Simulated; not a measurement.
# Sr2I6, PBEsol: a self-consistent calculation at fixed positions

Program: an electronic-structure code (development build), plane waves with its own PAW datasets. The cell is a known structure type with other elements put in, at an estimated volume. It was generated, and needn't be a real material.

## Input

Lengths are in Å, energies in eV and positions fractional. Keys for the starting density, mixing and convergence are left out.

```yaml
crystal:
  lattice:
    - [3.712774, 6.430709, 0.0]
    - [-3.712774, 6.430709, 0.0]
    - [0.0, 0.0, 6.800778]
  atoms:
    - { symbol: Sr, position: [0.0, 0.0, 0.0] }
    - { symbol: Sr, position: [0.0, 0.0, 0.5] }
    - { symbol: I, position: [0.325, 0.675, 0.25] }
    - { symbol: I, position: [0.325, 0.0, 0.75] }
    - { symbol: I, position: [0.0, 0.325, 0.25] }
    - { symbol: I, position: [0.675, 0.325, 0.75] }
    - { symbol: I, position: [0.675, 0.0, 0.25] }
    - { symbol: I, position: [0.0, 0.675, 0.75] }
kpoints:
  mp_grid: { grid: [3, 3, 3], shift: [0.0, 0.0, 0.0] }
magnetization:
  spin_polarized: false
scf:
  occupations: { method: fermi_dirac }
  lower_state_search: "off"
hamiltonian:
  pseudopotentials: { kind: paw }
  xc: pbesol
basis:
  ecutwfc: 420
```

## Result

- Free energy: -51584.2332 eV per cell, -6448.0292 eV per atom (its zero depends on the PAW datasets)
- Energy extrapolated to zero smearing: -51584.0759 eV per cell
- Valence electrons: 122
- k-points at the start of the run: 6
- Spin: not polarised

Electrons near each atom are the smooth valence density's integral over a sphere (radii in Å: Sr 1.40, I 1.40). The spheres may overlap, only waves up to 11 Å⁻¹ are summed, and the values aren't ionic charges.

| Atom | Electrons |
|---|---|
| Sr 1 | 8.31 |
| Sr 2 | 8.31 |
| I 3 | 15.11 |
| I 4 | 15.11 |
| I 5 | 15.11 |
| I 6 | 15.11 |
| I 7 | 15.11 |
| I 8 | 15.11 |

Long-wave Fourier components of the smooth valence density, as its integral over the cell times exp(-iG·r), in electrons:

| h k l | d, Å | Re | Im |
|---|---|---|---|
| 0 1 0 | 6.431 | 18.9 | 0.00 |
| 1 1 0 | 6.431 | 18.9 | 0.00 |
| 1 0 0 | 6.431 | 18.9 | 0.00 |
| 1 2 0 | 3.713 | -23.9 | 0.00 |
| 1 -1 0 | 3.713 | -23.9 | 0.00 |
| 2 1 0 | 3.713 | -23.9 | 0.00 |
| 0 0 2 | 3.400 | -56.4 | 0.00 |
| 1 2 1 | 3.259 | 56.0 | 0.00 |
| 1 2 -1 | 3.259 | -56.0 | 0.00 |
| 1 -1 1 | 3.259 | 56.0 | 0.00 |
| 1 -1 -1 | 3.259 | -56.0 | 0.00 |
| 2 1 1 | 3.259 | -56.0 | 0.00 |
| 2 1 -1 | 3.259 | 56.0 | 0.00 |
| 0 2 0 | 3.215 | 6.17 | 0.00 |

This state isn't known to be the ground state.
